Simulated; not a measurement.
# Cu2S4Cl4, PBE: a self-consistent calculation at fixed positions

Program: an electronic-structure code (development build), plane waves with its own PAW datasets. The cell is a known structure type with other elements put in, at an estimated volume. It was generated, and needn't be a real material.

## Input

Lengths are in Å, energies in eV and positions fractional. Keys for the starting density, mixing and convergence are left out.

```yaml
crystal:
  lattice:
    - [-4.14785025, 0.0, 0.0]
    - [0.0, -4.34175737, 4.28374242]
    - [0.0, 8.68351474, 8.56748485]
  atoms:
    - { symbol: Cu, position: [0.0, 0.0, 0.0] }
    - { symbol: Cu, position: [0.0, 0.0, 0.5] }
    - { symbol: S, position: [0.0, 0.75, 0.125] }
    - { symbol: S, position: [0.0, 0.75, 0.625] }
    - { symbol: S, position: [0.0, 0.25, 0.375] }
    - { symbol: S, position: [0.0, 0.25, 0.875] }
    - { symbol: Cl, position: [0.5, 0.226, 0.113] }
    - { symbol: Cl, position: [0.5, 0.226, 0.613] }
    - { symbol: Cl, position: [0.5, 0.774, 0.387] }
    - { symbol: Cl, position: [0.5, 0.774, 0.887] }
kpoints:
  mp_grid: { grid: [4, 3, 2], shift: [0.5, 0.5, 0.5] }
magnetization:
  spin_polarized: false
scf:
  occupations: { method: fermi_dirac }
hamiltonian:
  pseudopotentials: { kind: paw }
  xc: pbe
basis:
  ecutwfc: 420
```

## Result

- Free energy: -21168.6917 eV per cell, -2116.8692 eV per atom (its zero depends on the PAW datasets)
- Energy extrapolated to zero smearing: -21168.2830 eV per cell
- Valence electrons: 90
- k-points at the start of the run: 6
- Spin: not polarised

Electrons near each atom are the smooth valence density's integral over a sphere (radii in Å: Cu 1.40, S 1.32, Cl 1.28). The spheres may overlap, only waves up to 11 Å⁻¹ are summed, and the values aren't ionic charges.

| Atom | Electrons |
|---|---|
| Cu 1 | 18.42 |
| Cu 2 | 18.42 |
| S 3 | 4.90 |
| S 4 | 4.90 |
| S 5 | 4.90 |
| S 6 | 4.90 |
| Cl 7 | 5.96 |
| Cl 8 | 5.96 |
| Cl 9 | 5.96 |
| Cl 10 | 5.96 |

Long-wave Fourier components of the smooth valence density, as its integral over the cell times exp(-iG·r), in electrons:

| h k l | d, Å | Re | Im |
|---|---|---|---|
| 0 0 2 | 6.099 | 38.5 | 0.00 |
| 0 1 0 | 6.099 | 38.5 | 0.00 |
| 0 1 -2 | 4.342 | 37.0 | 0.00 |
| 0 1 2 | 4.284 | 29.0 | 0.00 |
| 1 0 0 | 4.148 | 27.8 | 0.00 |
| 1 0 2 | 3.430 | 28.0 | 0.00 |
| 1 0 -2 | 3.430 | 28.0 | 0.00 |
| 1 1 0 | 3.430 | 28.0 | 0.00 |
| 1 -1 0 | 3.430 | 28.0 | 0.00 |
| 0 0 4 | 3.049 | 5.53 | 0.00 |
| 0 2 0 | 3.049 | 5.52 | 0.00 |
| 1 1 -2 | 2.999 | 5.20 | 0.00 |
| 1 -1 2 | 2.999 | 5.20 | 0.00 |
| 1 1 2 | 2.980 | 51.8 | 0.00 |

This state isn't known to be the ground state.
